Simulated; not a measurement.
# SmO, PBEsol: a self-consistent calculation at fixed positions

Program: an electronic-structure code (development build), plane waves with its own PAW datasets. The cell is a known structure type with other elements put in, at an estimated volume. It was generated, and needn't be a real material.

## Input

Lengths are in Å, energies in eV and positions fractional. Keys for the starting density, mixing and convergence are left out.

```yaml
crystal:
  lattice:
    - [0.0, 2.57068967, 2.57068967]
    - [2.57068967, 0.0, 2.57068967]
    - [2.57068967, 2.57068967, 0.0]
  atoms:
    - { symbol: Sm, position: [0.0, 0.0, 0.0], spin: 6.0 }
    - { symbol: O, position: [0.5, 0.5, 0.5] }
kpoints:
  mp_grid: { grid: [6, 6, 6], shift: [0.0, 0.0, 0.0] }
magnetization:
  spin_polarized: true
scf:
  occupations: { method: fermi_dirac }
hamiltonian:
  pseudopotentials: { kind: paw }
  xc: pbesol
basis:
  ecutwfc: 420
```

## Result

- Free energy: -8708.9206 eV per cell, -4354.4603 eV per atom (its zero depends on the PAW datasets)
- Energy extrapolated to zero smearing: -8708.8050 eV per cell
- Valence electrons: 22
- k-points at the start of the run: 16
- Spin: collinear
- Total spin moment of the cell: about 5.9 μB

Electrons near each atom are the smooth valence density's integral over a sphere (radii in Å: Sm 1.40, O 0.95). The spheres may overlap, only waves up to 11 Å⁻¹ are summed, and the values aren't ionic charges. The spin moments are the program's own, from other spheres that don't overlap.

| Atom | Electrons | Spin moment, μB |
|---|---|---|
| Sm 1 | 13.81 | 5.54 |
| O 2 | 5.58 | -0.09 |

Long-wave Fourier components of the smooth valence density, as its integral over the cell times exp(-iG·r), in electrons:

| h k l | d, Å | Re | Im |
|---|---|---|---|
| 0 1 0 | 2.968 | 4.22 | 0.00 |
| 1 0 0 | 2.968 | 4.22 | 0.00 |
| 1 1 1 | 2.968 | 4.22 | 0.00 |
| 0 0 1 | 2.968 | 4.22 | 0.00 |
| 0 1 1 | 2.571 | 11.5 | 0.00 |
| 1 0 1 | 2.571 | 11.5 | 0.00 |
| 1 1 0 | 2.571 | 11.5 | 0.00 |
| 0 1 -1 | 1.818 | 6.84 | 0.00 |
| 1 0 -1 | 1.818 | 6.84 | 0.00 |
| 1 1 2 | 1.818 | 6.84 | 0.00 |
| 1 2 1 | 1.818 | 6.84 | 0.00 |
| 1 -1 0 | 1.818 | 6.84 | 0.00 |
| 2 1 1 | 1.818 | 6.84 | 0.00 |
| 0 1 2 | 1.550 | 1.08 | 0.00 |

This state isn't known to be the ground state. An open f shell has many self-consistent states, and a run often ends in a higher one.
